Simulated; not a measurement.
# Cu2Si2Ce2, r2SCAN: a self-consistent calculation at fixed positions

Program: an electronic-structure code (development build), plane waves with its own PAW datasets. The cell is a known structure type with other elements put in, at an estimated volume. It was generated, and needn't be a real material.

## Input

Lengths are in Å, energies in eV and positions fractional. Keys for the starting density, mixing and convergence are left out.

```yaml
crystal:
  lattice:
    - [2.140095, 3.706752, 0.0]
    - [-2.140095, 3.706752, 0.0]
    - [0.0, 0.0, 7.656027]
  atoms:
    - { symbol: Cu, position: [0.3333, 0.3334, 0.25] }
    - { symbol: Cu, position: [0.6666, 0.6667, 0.75] }
    - { symbol: Si, position: [0.3333, 0.3334, 0.75] }
    - { symbol: Si, position: [0.6666, 0.6667, 0.25] }
    - { symbol: Ce, position: [0.0, 0.0, 0.0] }
    - { symbol: Ce, position: [0.0, 0.0, 0.5] }
kpoints:
  mp_grid: { grid: [5, 5, 3], shift: [0.0, 0.0, 0.0] }
magnetization:
  spin_polarized: false
scf:
  occupations: { method: fermi_dirac }
  lower_state_search: standard
hamiltonian:
  pseudopotentials: { kind: paw }
  xc: r2scan
basis:
  ecutwfc: 500
```

## Result

- Free energy: -27723.4470 eV per cell, -4620.5745 eV per atom (its zero depends on the PAW datasets)
- Energy extrapolated to zero smearing: -27723.2470 eV per cell
- Valence electrons: 70
- k-points at the start of the run: 18
- Spin: not polarised

Electrons near each atom are the smooth valence density's integral over a sphere (radii in Å: Cu 1.40, Si 1.40, Ce 1.40). The spheres may overlap, only waves up to 11 Å⁻¹ are summed, and the values aren't ionic charges.

| Atom | Electrons |
|---|---|
| Cu 1 | 18.65 |
| Cu 2 | 18.65 |
| Si 3 | 3.43 |
| Si 4 | 3.43 |
| Ce 5 | 9.27 |
| Ce 6 | 9.27 |

Long-wave Fourier components of the smooth valence density, as its integral over the cell times exp(-iG·r), in electrons:

| h k l | d, Å | Re | Im |
|---|---|---|---|
| 0 0 2 | 3.828 | -23.0 | 0.00 |
| 0 1 0 | 3.707 | -5.41 | 0.01 |
| 1 0 0 | 3.707 | -5.41 | -0.01 |
| 1 1 0 | 3.707 | -5.40 | 0.00 |
| 0 1 1 | 3.336 | -23.9 | 0.01 |
| 0 1 -1 | 3.336 | 23.9 | -0.01 |
| 1 0 1 | 3.336 | -23.9 | -0.01 |
| 1 0 -1 | 3.336 | 23.9 | 0.01 |
| 1 1 1 | 3.336 | 23.9 | 0.00 |
| 1 1 -1 | 3.336 | -23.9 | 0.00 |
| 0 1 2 | 2.663 | 21.5 | 0.00 |
| 0 1 -2 | 2.663 | 21.5 | 0.00 |
| 1 0 2 | 2.663 | 21.5 | 0.00 |
| 1 0 -2 | 2.663 | 21.5 | 0.00 |

This state isn't known to be the ground state.
